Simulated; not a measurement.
# Re4Nd2, a composed functional: a self-consistent calculation at fixed positions

Program: an electronic-structure code (development build), plane waves with its own PAW datasets. The cell is a known structure type with other elements put in, at an estimated volume. It was generated, and needn't be a real material.

## Input

Lengths are in Å, energies in eV and positions fractional. Keys for the starting density, mixing and convergence are left out.

```yaml
crystal:
  lattice:
    - [-2.240033, 3.593106, 3.790731]
    - [4.480066, 0.0, 0.0]
    - [2.240033, 3.593106, -3.790731]
  atoms:
    - { symbol: Re, position: [0.2165, 0.1659, 0.8847] }
    - { symbol: Re, position: [0.6153, 0.1659, 0.2835] }
    - { symbol: Re, position: [0.7835, 0.8341, 0.1153] }
    - { symbol: Re, position: [0.3847, 0.8341, 0.7165] }
    - { symbol: Nd, position: [0.7883, 0.5383, 0.7117] }
    - { symbol: Nd, position: [0.2117, 0.4617, 0.2883] }
kpoints:
  mp_grid: { grid: [4, 5, 4], shift: [0.5, 0.0, 0.5] }
magnetization:
  spin_polarized: false
scf:
  occupations: { method: gaussian, width: 0.0107 }
  lower_state_search: standard
hamiltonian:
  pseudopotentials: { kind: paw }
  xc: { exchange: r2scan, correlation: pbesol }
basis:
  ecutwfc: 500
```

## Result

- Free energy: -58277.4315 eV per cell, -9712.9053 eV per atom (its zero depends on the PAW datasets)
- Energy extrapolated to zero smearing: -58277.4310 eV per cell
- Valence electrons: 88
- k-points at the start of the run: 26
- Spin: not polarised

Electrons near each atom are the smooth valence density's integral over a sphere (radii in Å: Re 1.40, Nd 1.40). The spheres may overlap, only waves up to 11 Å⁻¹ are summed, and the values aren't ionic charges.

| Atom | Electrons |
|---|---|
| Re 1 | 13.78 |
| Re 2 | 13.78 |
| Re 3 | 13.78 |
| Re 4 | 13.78 |
| Nd 5 | 11.66 |
| Nd 6 | 11.66 |

Long-wave Fourier components of the smooth valence density, as its integral over the cell times exp(-iG·r), in electrons:

| h k l | d, Å | Re | Im |
|---|---|---|---|
| 0 0 1 | 5.216 | 8.12 | 0.00 |
| 1 0 0 | 5.216 | -8.12 | 0.00 |
| 0 1 0 | 3.857 | 4.19 | 0.00 |
| 1 -1 -1 | 3.857 | 4.20 | 0.00 |
| 1 0 -1 | 3.791 | -5.03 | 0.00 |
| 1 0 1 | 3.593 | 15.6 | 0.00 |
| 0 1 -1 | 2.684 | 13.0 | 0.00 |
| 1 1 0 | 2.684 | -13.0 | 0.00 |
| 1 -1 -2 | 2.684 | 13.0 | 0.00 |
| 2 -1 -1 | 2.684 | -13.0 | 0.00 |
| 0 1 2 | 2.629 | 21.9 | 0.00 |
| 1 1 1 | 2.629 | 21.9 | 0.00 |
| 1 -1 1 | 2.629 | 21.9 | 0.00 |
| 2 -1 0 | 2.629 | 21.9 | 0.00 |

This state isn't known to be the ground state.
